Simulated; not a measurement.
# NpAs, r2SCAN: a self-consistent calculation at fixed positions

Program: an electronic-structure code (development build), plane waves with its own PAW datasets. The cell is a known structure type with other elements put in, at an estimated volume. It was generated, and needn't be a real material.

## Input

Lengths are in Å, energies in eV and positions fractional. Keys for the starting density, mixing and convergence are left out.

```yaml
crystal:
  lattice:
    - [0.0, 3.00221142, 3.00221142]
    - [3.00221142, 0.0, 3.00221142]
    - [3.00221142, 3.00221142, 0.0]
  atoms:
    - { symbol: Np, position: [0.0, 0.0, 0.0], spin: 4.0 }
    - { symbol: As, position: [0.5, 0.5, 0.5] }
kpoints:
  mp_grid: { grid: [5, 5, 5], shift: [0.0, 0.0, 0.0] }
magnetization:
  spin_polarized: true
scf:
  occupations: { method: fermi_dirac }
hamiltonian:
  pseudopotentials: { kind: paw }
  xc: r2scan
basis:
  ecutwfc: 500
```

## Result

- Free energy: -19439.5835 eV per cell, -9719.7918 eV per atom (its zero depends on the PAW datasets)
- Energy extrapolated to zero smearing: -19439.5770 eV per cell
- Valence electrons: 30
- k-points at the start of the run: 63 (the crystal's symmetry wasn't imposed)
- Spin: collinear
- Total spin moment of the cell: about 3.9 μB

Electrons near each atom are the smooth valence density's integral over a sphere (radii in Å: Np 1.40, As 1.40). The spheres may overlap, only waves up to 11 Å⁻¹ are summed, and the values aren't ionic charges. The spin moments are the program's own, from other spheres that don't overlap.

| Atom | Electrons | Spin moment, μB |
|---|---|---|
| Np 1 | 11.99 | 3.68 |
| As 2 | 14.30 | -0.12 |

Long-wave Fourier components of the smooth valence density, as the integral over the cell of the density times exp(-iG·r), in electrons:

| h k l | d, Å | Re | Im |
|---|---|---|---|
| 0 0 1 | 3.467 | -3.26 | 0.00 |
| 0 1 0 | 3.467 | -3.26 | 0.00 |
| 1 0 0 | 3.467 | -3.26 | 0.00 |
| 1 1 1 | 3.467 | -3.25 | 0.00 |
| 0 1 1 | 3.002 | 16.7 | 0.00 |
| 1 0 1 | 3.002 | 16.7 | 0.00 |
| 1 1 0 | 3.002 | 16.7 | 0.00 |
| 0 1 -1 | 2.123 | 11.0 | 0.00 |
| 1 0 -1 | 2.123 | 11.0 | 0.00 |
| 1 1 2 | 2.123 | 11.0 | 0.00 |
| 1 2 1 | 2.123 | 11.0 | 0.00 |
| 1 -1 0 | 2.123 | 11.0 | 0.00 |
| 2 1 1 | 2.123 | 11.0 | 0.00 |
| 0 1 2 | 1.810 | -4.11 | 0.00 |

This state isn't known to be the ground state. An open f shell has many self-consistent states, and a run often ends in a higher one.
